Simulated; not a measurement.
# K4N4C4S4, a composed functional: a self-consistent calculation at fixed positions

Program: an electronic-structure code (development build), plane waves with its own PAW datasets. The cell is strained, with displaced atoms. It was generated, and needn't be a real material.

## Input

Lengths are in Å, energies in eV and positions fractional. Keys for the starting density, mixing and convergence are left out.

```yaml
crystal:
  lattice:
    - [6.548914, 0.118802, 0.042284]
    - [0.135213, 7.825065, 0.006681]
    - [0.042125, 0.005848, 6.904091]
  atoms:
    - { symbol: K, position: [0.213597, 0.999215, 0.747503] }
    - { symbol: K, position: [0.785202, 0.495131, 0.251241] }
    - { symbol: K, position: [0.78238, 0.005174, 0.245492] }
    - { symbol: K, position: [0.21638, 0.501571, 0.745925] }
    - { symbol: "N", position: [0.083201, 0.249602, 0.399905] }
    - { symbol: "N", position: [0.922892, 0.257664, 0.892086] }
    - { symbol: "N", position: [0.08155, 0.742931, 0.110155] }
    - { symbol: "N", position: [0.914839, 0.747833, 0.598027] }
    - { symbol: C, position: [0.201024, 0.23985, 0.277605] }
    - { symbol: C, position: [0.798837, 0.257417, 0.772264] }
    - { symbol: C, position: [0.202601, 0.74862, 0.22879] }
    - { symbol: C, position: [0.783712, 0.744336, 0.723483] }
    - { symbol: S, position: [0.383876, 0.253941, 0.102548] }
    - { symbol: S, position: [0.611289, 0.246151, 0.596223] }
    - { symbol: S, position: [0.378707, 0.738762, 0.410534] }
    - { symbol: S, position: [0.618832, 0.751236, 0.903615] }
kpoints:
  mp_grid: { grid: [3, 3, 3], shift: [0.0, 0.0, 0.5] }
magnetization:
  spin_polarized: false
scf:
  occupations: { method: gaussian, width: 0.1577 }
  lower_state_search: "off"
hamiltonian:
  pseudopotentials: { kind: paw }
  xc: { exchange: { rpw86: 0.32, slater: 0.68 }, correlation: pbe }
basis:
  ecutwfc: 420
```

## Result

- Free energy: -11970.7853 eV per cell, -748.1741 eV per atom (its zero depends on the PAW datasets)
- Energy extrapolated to zero smearing: -11970.7853 eV per cell
- Valence electrons: 96
- k-points at the start of the run: 14
- Spin: not polarised

Electrons near each atom are the smooth valence density's integral over a sphere (radii in Å: K 1.40, N 1.02, C 1.06, S 1.32). The spheres may overlap, only waves up to 11 Å⁻¹ are summed, and the values aren't ionic charges.

| Atom | Electrons |
|---|---|
| K 1 | 7.80 |
| K 2 | 7.81 |
| K 3 | 7.80 |
| K 4 | 7.81 |
| N 5 | 5.36 |
| N 6 | 5.28 |
| N 7 | 5.33 |
| N 8 | 5.17 |
| C 9 | 4.89 |
| C 10 | 4.71 |
| C 11 | 4.81 |
| C 12 | 4.69 |
| S 13 | 5.51 |
| S 14 | 5.43 |
| S 15 | 5.49 |
| S 16 | 5.62 |

Long-wave Fourier components of the smooth valence density, as its integral over the cell times exp(-iG·r), in electrons:

| h k l | d, Å | Re | Im |
|---|---|---|---|
| 0 1 0 | 7.821 | -0.95 | -0.37 |
| 0 0 1 | 6.904 | -1.03 | -0.08 |
| 1 0 0 | 6.545 | 11.6 | -0.15 |
| 0 1 1 | 5.179 | -0.28 | -0.23 |
| 0 1 -1 | 5.172 | 0.52 | 0.04 |
| 1 1 0 | 5.109 | -0.08 | -0.19 |
| 1 -1 0 | 4.934 | -0.38 | 0.20 |
| 1 0 1 | 4.780 | 3.06 | 0.35 |
| 1 0 -1 | 4.721 | -3.19 | 0.90 |
| 1 1 1 | 4.128 | 0.08 | -0.64 |
| 1 1 -1 | 4.086 | -1.93 | 0.54 |
| 1 -1 1 | 4.031 | -0.13 | 0.48 |
| 1 -1 -1 | 3.998 | 0.71 | -0.10 |
| 0 2 0 | 3.911 | -17.2 | -0.98 |

This state isn't known to be the ground state.
